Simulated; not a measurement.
# YbGe2S2, a composed functional: a self-consistent calculation at fixed positions

Program: an electronic-structure code (development build), plane waves with its own PAW datasets. The cell is a known structure type with other elements put in, then strained and with its atoms displaced. It was generated, and needn't be a real material.

## Input

Lengths are in Å, energies in eV and positions fractional. Keys for the starting density, mixing and convergence are left out.

```yaml
crystal:
  lattice:
    - [0.053025, 4.720362, 0.110235]
    - [4.328364, 0.053025, 0.071727]
    - [2.106973, 2.258024, -5.097378]
  atoms:
    - { symbol: Yb, position: [0.984931, 0.024832, 0.974127] }
    - { symbol: Ge, position: [0.387079, 0.403112, 0.248259] }
    - { symbol: Ge, position: [0.649974, 0.599104, 0.735289] }
    - { symbol: S, position: [0.800182, 0.236799, 0.499736] }
    - { symbol: S, position: [0.203056, 0.716693, 0.568898] }
kpoints:
  mp_grid: { grid: [4, 5, 4], shift: [0.0, 0.0, 0.0] }
magnetization:
  spin_polarized: false
scf:
  occupations: { method: tetrahedron }
  lower_state_search: standard
hamiltonian:
  pseudopotentials: { kind: paw }
  xc: { exchange: r2scan, correlation: pbe }
basis:
  ecutwfc: 500
```

## Result

- Free energy: -24220.6307 eV per cell, -4844.1261 eV per atom (its zero depends on the PAW datasets)
- Valence electrons: 64
- k-points at the start of the run: 42
- Spin: not polarised

Electrons near each atom are the smooth valence density's integral over a sphere (radii in Å: Yb 1.40, Ge 1.40, S 1.32). The spheres may overlap, only waves up to 11 Å⁻¹ are summed, and the values aren't ionic charges.

| Atom | Electrons |
|---|---|
| Yb 1 | 21.93 |
| Ge 2 | 12.70 |
| Ge 3 | 12.95 |
| S 4 | 5.38 |
| S 5 | 5.42 |

Long-wave Fourier components of the smooth valence density, as its integral over the cell times exp(-iG·r), in electrons:

| h k l | d, Å | Re | Im |
|---|---|---|---|
| 0 0 1 | 5.182 | 10.6 | 5.23 |
| 1 0 0 | 4.371 | 6.37 | 3.58 |
| 1 0 1 | 4.217 | 1.92 | 6.19 |
| 0 1 0 | 4.038 | 0.10 | -2.90 |
| 0 1 1 | 3.948 | 5.62 | -0.33 |
| 1 1 1 | 3.224 | 30.9 | 0.80 |
| 1 -1 0 | 3.153 | 30.0 | 2.95 |
| 1 0 -1 | 2.852 | 27.5 | -4.00 |
| 1 1 0 | 2.809 | 22.6 | -0.70 |
| 0 1 -1 | 2.742 | 27.1 | -5.02 |
| 1 0 2 | 2.726 | 26.8 | 6.45 |
| 1 -1 -1 | 2.704 | 14.9 | 2.29 |
| 1 -1 1 | 2.683 | 21.0 | 4.50 |
| 1 1 2 | 2.671 | 15.1 | 2.86 |

This state isn't known to be the ground state.
